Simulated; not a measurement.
# Tl2CaGe2, PBE: a self-consistent calculation at fixed positions

Program: an electronic-structure code (development build), plane waves with its own PAW datasets. The cell is a known structure type with other elements put in, then strained and with its atoms displaced. It was generated, and needn't be a real material.

## Input

Lengths are in Å, energies in eV and positions fractional. Keys for the starting density, mixing and convergence are left out.

```yaml
crystal:
  lattice:
    - [4.586724, -0.058636, 0.008534]
    - [-2.344142, 4.071909, 0.041997]
    - [0.014373, 0.089977, 7.719145]
  atoms:
    - { symbol: Tl, position: [0.296625, 0.719198, 0.274277] }
    - { symbol: Tl, position: [0.59259, 0.245944, 0.743825] }
    - { symbol: Ca, position: [0.027069, 0.980437, 0.959477] }
    - { symbol: Ge, position: [0.328431, 0.668471, 0.649253] }
    - { symbol: Ge, position: [0.579952, 0.210739, 0.339712] }
kpoints:
  mp_grid: { grid: [5, 5, 3], shift: [0.5, 0.0, 0.5] }
magnetization:
  spin_polarized: false
scf:
  occupations: { method: gaussian, width: 0.0955 }
  lower_state_search: "off"
hamiltonian:
  pseudopotentials: { kind: paw }
  xc: pbe
basis:
  ecutwfc: 420
```

## Result

- Free energy: -33291.2579 eV per cell, -6658.2516 eV per atom (its zero depends on the PAW datasets)
- Energy extrapolated to zero smearing: -33291.2528 eV per cell
- Valence electrons: 64
- k-points at the start of the run: 38
- Spin: not polarised

Electrons near each atom are the smooth valence density's integral over a sphere (radii in Å: Tl 1.40, Ca 1.40, Ge 1.40). The spheres may overlap, only waves up to 11 Å⁻¹ are summed, and the values aren't ionic charges.

| Atom | Electrons |
|---|---|
| Tl 1 | 11.69 |
| Tl 2 | 11.48 |
| Ca 3 | 8.41 |
| Ge 4 | 12.82 |
| Ge 5 | 13.26 |

Long-wave Fourier components of the smooth valence density, as its integral over the cell times exp(-iG·r), in electrons:

| h k l | d, Å | Re | Im |
|---|---|---|---|
| 0 0 1 | 7.718 | -8.41 | 1.85 |
| 0 1 0 | 4.041 | 2.51 | -0.49 |
| 1 -1 0 | 4.032 | -20.0 | -3.93 |
| 1 0 0 | 3.946 | -18.1 | -9.14 |
| 0 0 2 | 3.859 | -19.1 | 4.68 |
| 0 1 1 | 3.614 | 7.79 | -3.18 |
| 1 -1 -1 | 3.586 | 17.1 | -8.81 |
| 1 -1 1 | 3.562 | 11.4 | 2.21 |
| 0 1 -1 | 3.546 | 8.23 | 2.88 |
| 1 0 1 | 3.534 | 14.4 | 3.62 |
| 1 0 -1 | 3.492 | 14.3 | 1.80 |
| 0 1 2 | 2.824 | 19.2 | 11.0 |
| 1 -1 -2 | 2.799 | 4.52 | 1.52 |
| 1 0 2 | 2.780 | 7.00 | 1.28 |

This state isn't known to be the ground state.
